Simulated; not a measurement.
# O6W2, r2SCAN with spin-orbit coupling: a self-consistent calculation at fixed positions

Program: an electronic-structure code (development build), plane waves with its own PAW datasets. The cell is strained, with displaced atoms. It was generated, and needn't be a real material.

## Input

Lengths are in Å, energies in eV and positions fractional. Keys for the starting density, mixing and convergence are left out.

```yaml
crystal:
  lattice:
    - [5.24080766, 0.04568289, -0.12133477]
    - [0.04568289, 5.34467377, 0.04769366]
    - [-0.08175579, 0.03213616, 3.68974504]
  atoms:
    - { symbol: O, position: [0.2577314, 0.25391366, 0.48864177] }
    - { symbol: O, position: [0.74171763, 0.74943798, 0.51060559] }
    - { symbol: W, position: [0.24255947, 0.25206675, 0.92461366], spin: 1, spin_axis: [-0.02215, 0.00871, 0.99972] }
    - { symbol: W, position: [0.76505077, 0.74430184, 0.07038043], spin: 1, spin_axis: [-0.02215, 0.00871, 0.99972] }
    - { symbol: O, position: [0.00075951, 0.00858537, 0.00991749] }
    - { symbol: O, position: [0.47809134, 0.97541244, 0.99293638] }
    - { symbol: O, position: [0.48707783, 0.4920833, 0.01972552] }
    - { symbol: O, position: [0.98984498, 0.49075978, 0.00287137] }
kpoints:
  mp_grid: { grid: [4, 4, 5], shift: [0.0, 0.0, 0.0] }
magnetization:
  noncollinear: true
  spin_orbit: true
scf:
  occupations: { method: fermi_dirac }
hamiltonian:
  pseudopotentials: { kind: paw_fr }
  xc: r2scan
basis:
  ecutwfc: 500
```

## Result

- Free energy: -24158.5939 eV per cell, -3019.8242 eV per atom (its zero depends on the PAW datasets)
- Energy extrapolated to zero smearing: -24158.5937 eV per cell
- Valence electrons: 64
- k-points at the start of the run: 80
- Spin: spinor wavefunctions, with every site's spin moment under 0.01 μB

Electrons near each atom are the smooth valence density's integral over a sphere (radii in Å: O 0.95, W 1.40). The spheres may overlap, only waves up to 11 Å⁻¹ are summed, and the values aren't ionic charges.

| Atom | Electrons |
|---|---|
| O 1 | 6.08 |
| O 2 | 6.04 |
| W 3 | 14.43 |
| W 4 | 14.09 |
| O 5 | 5.88 |
| O 6 | 5.83 |
| O 7 | 5.83 |
| O 8 | 5.96 |

Long-wave Fourier components of the smooth valence density, as the integral over the cell of the density times exp(-iG·r), in electrons:

| h k l | d, Å | Re | Im |
|---|---|---|---|
| 0 1 0 | 5.343 | -0.70 | -0.07 |
| 1 0 0 | 5.236 | 0.90 | -0.95 |
| 1 1 0 | 3.774 | -27.1 | -1.38 |
| 1 -1 0 | 3.707 | 27.0 | -0.03 |
| 0 0 1 | 3.686 | 25.4 | -0.58 |
| 1 0 -1 | 3.081 | -4.42 | -0.50 |
| 0 1 1 | 3.061 | 5.57 | 0.68 |
| 0 1 -1 | 3.009 | -5.88 | -0.58 |
| 1 0 1 | 2.952 | 7.02 | -0.78 |
| 1 -1 -1 | 2.675 | 3.18 | 0.56 |
| 0 2 0 | 2.672 | -4.27 | 1.61 |
| 1 1 -1 | 2.664 | -3.03 | -0.26 |
| 2 0 0 | 2.618 | -3.96 | 2.84 |
| 1 1 1 | 2.611 | -2.17 | -2.27 |

This state isn't known to be the ground state.
